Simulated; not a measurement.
# Mg4Pt2Si2Yb3P3, r2SCAN: a self-consistent calculation at fixed positions

Program: an electronic-structure code (development build), plane waves with its own PAW datasets. The cell is a stack of two films. It was generated, and needn't be a real material.

## Input

Lengths are in Å, energies in eV and positions fractional. Keys for the starting density, mixing and convergence are left out.

```yaml
crystal:
  lattice:
    - [4.103768, 0.091514, -0.055624]
    - [2.131137, 3.508876, -0.049177]
    - [-0.255911, -0.113503, 19.062911]
  atoms:
    - { symbol: Mg, position: [0.3682, 0.318873, 0.108638] }
    - { symbol: Mg, position: [0.659563, 0.738233, 0.375015] }
    - { symbol: Mg, position: [0.362758, 0.374207, 0.279904] }
    - { symbol: Mg, position: [0.691415, 0.606595, 0.04685] }
    - { symbol: Pt, position: [0.429087, 0.337045, 0.461363] }
    - { symbol: Pt, position: [0.727069, 0.682779, 0.204045] }
    - { symbol: Si, position: [0.016325, 0.984749, 0.466281] }
    - { symbol: Si, position: [0.077996, 0.880024, 0.205919] }
    - { symbol: Yb, position: [0.6891, 0.615427, 0.553369] }
    - { symbol: Yb, position: [0.089751, 0.936346, 0.699915] }
    - { symbol: Yb, position: [0.418437, 0.34818, 0.841341] }
    - { symbol: P, position: [0.345072, 0.298476, 0.633178] }
    - { symbol: P, position: [0.633259, 0.661418, 0.763559] }
    - { symbol: P, position: [0.982313, 0.044662, 0.929811] }
kpoints:
  mp_grid: { grid: [5, 5, 1], shift: [0.5, 0.5, 0.0] }
magnetization:
  spin_polarized: false
scf:
  occupations: { method: fermi_dirac }
  lower_state_search: standard
hamiltonian:
  pseudopotentials: { kind: paw }
  xc: r2scan
basis:
  ecutwfc: 500
```

## Result

- Free energy: -77756.0222 eV per cell, -5554.0016 eV per atom (its zero depends on the PAW datasets)
- Energy extrapolated to zero smearing: -77755.7952 eV per cell
- Valence electrons: 171
- k-points at the start of the run: 13
- Spin: not polarised

Electrons near each atom are the smooth valence density's integral over a sphere (radii in Å: Mg 1.40, Pt 1.40, Si 1.40, Yb 1.40, P 1.39). The spheres may overlap, only waves up to 11 Å⁻¹ are summed, and the values aren't ionic charges.

| Atom | Electrons |
|---|---|
| Mg 1 | 9.08 |
| Mg 2 | 8.98 |
| Mg 3 | 9.24 |
| Mg 4 | 8.85 |
| Pt 5 | 17.62 |
| Pt 6 | 17.56 |
| Si 7 | 4.43 |
| Si 8 | 4.49 |
| Yb 9 | 22.28 |
| Yb 10 | 22.48 |
| Yb 11 | 22.15 |
| P 12 | 4.73 |
| P 13 | 4.99 |
| P 14 | 4.27 |

Long-wave Fourier components of the smooth valence density, as its integral over the cell times exp(-iG·r), in electrons:

| h k l | d, Å | Re | Im |
|---|---|---|---|
| 0 0 1 | 19.057 | -21.9 | 9.27 |
| 0 0 2 | 9.528 | -10.0 | -10.4 |
| 0 0 3 | 6.352 | -28.3 | -2.42 |
| 0 0 4 | 4.764 | 6.84 | 0.22 |
| 0 0 5 | 3.811 | -8.89 | -17.7 |
| 1 1 0 | 3.599 | -4.19 | 6.15 |
| 1 1 -1 | 3.555 | 0.84 | -19.9 |
| 1 1 1 | 3.518 | -2.85 | 42.2 |
| 0 1 0 | 3.460 | -30.7 | 5.26 |
| 1 0 0 | 3.460 | -34.5 | 6.39 |
| 1 0 -1 | 3.414 | -14.9 | -19.9 |
| 0 1 -1 | 3.411 | -6.70 | -27.5 |
| 1 1 -2 | 3.400 | 20.6 | -13.8 |
| 0 1 1 | 3.398 | 8.98 | 4.25 |

This state isn't known to be the ground state.
